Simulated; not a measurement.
# GaTiCo2, PBE: a self-consistent calculation at fixed positions

Program: an electronic-structure code (development build), plane waves with its own PAW datasets. The cell is a known structure type with other elements put in, then strained and with its atoms displaced. It was generated, and needn't be a real material.

## Input

Lengths are in Å, energies in eV and positions fractional. Keys for the starting density, mixing and convergence are left out.

```yaml
crystal:
  lattice:
    - [0.058574, 2.878085, 2.91711]
    - [2.983379, 0.014221, 2.961463]
    - [2.96935, 2.908409, 0.02825]
  atoms:
    - { symbol: Ga, position: [0.016684, 0.959515, 0.006438] }
    - { symbol: Ti, position: [0.541399, 0.494926, 0.468235] }
    - { symbol: Co, position: [0.235334, 0.235168, 0.287085] }
    - { symbol: Co, position: [0.694725, 0.799151, 0.747893] }
kpoints:
  mp_grid: { grid: [5, 5, 5], shift: [0.5, 0.0, 0.5] }
magnetization:
  spin_polarized: false
scf:
  occupations: { method: fermi_dirac }
  lower_state_search: "off"
hamiltonian:
  pseudopotentials: { kind: paw }
  xc: pbe
basis:
  ecutwfc: 420
```

## Result

- Free energy: -16536.4772 eV per cell, -4134.1193 eV per atom (its zero depends on the PAW datasets)
- Energy extrapolated to zero smearing: -16536.4163 eV per cell
- Valence electrons: 59
- k-points at the start of the run: 63
- Spin: not polarised

Electrons near each atom are the smooth valence density's integral over a sphere (radii in Å: Ga 1.40, Ti 1.40, Co 1.39). The spheres may overlap, only waves up to 11 Å⁻¹ are summed, and the values aren't ionic charges.

| Atom | Electrons |
|---|---|
| Ga 1 | 12.59 |
| Ti 2 | 11.30 |
| Co 3 | 17.02 |
| Co 4 | 17.04 |

Long-wave Fourier components of the smooth valence density, as the integral over the cell of the density times exp(-iG·r), in electrons:

| h k l | d, Å | Re | Im |
|---|---|---|---|
| 1 1 1 | 3.409 | 2.98 | 1.29 |
| 0 1 0 | 3.387 | 6.74 | 1.61 |
| 0 0 1 | 3.366 | -1.43 | -1.62 |
| 1 0 0 | 3.320 | -1.40 | 0.30 |
| 0 1 1 | 2.946 | -8.55 | 9.03 |
| 1 1 0 | 2.925 | -8.89 | -3.10 |
| 1 0 1 | 2.886 | -7.96 | -4.38 |
| 1 2 1 | 2.102 | 31.3 | 0.49 |
| 1 1 2 | 2.078 | 31.4 | -0.75 |
| 0 1 -1 | 2.060 | 30.2 | 1.27 |
| 1 0 -1 | 2.050 | 29.9 | 3.68 |
| 2 1 1 | 2.048 | 30.5 | 2.86 |
| 1 -1 0 | 2.046 | 28.7 | 2.05 |
| 1 2 2 | 1.791 | 2.45 | 1.05 |

This state isn't known to be the ground state. Spin polarisation was switched off, and a magnetic state may lie much lower.
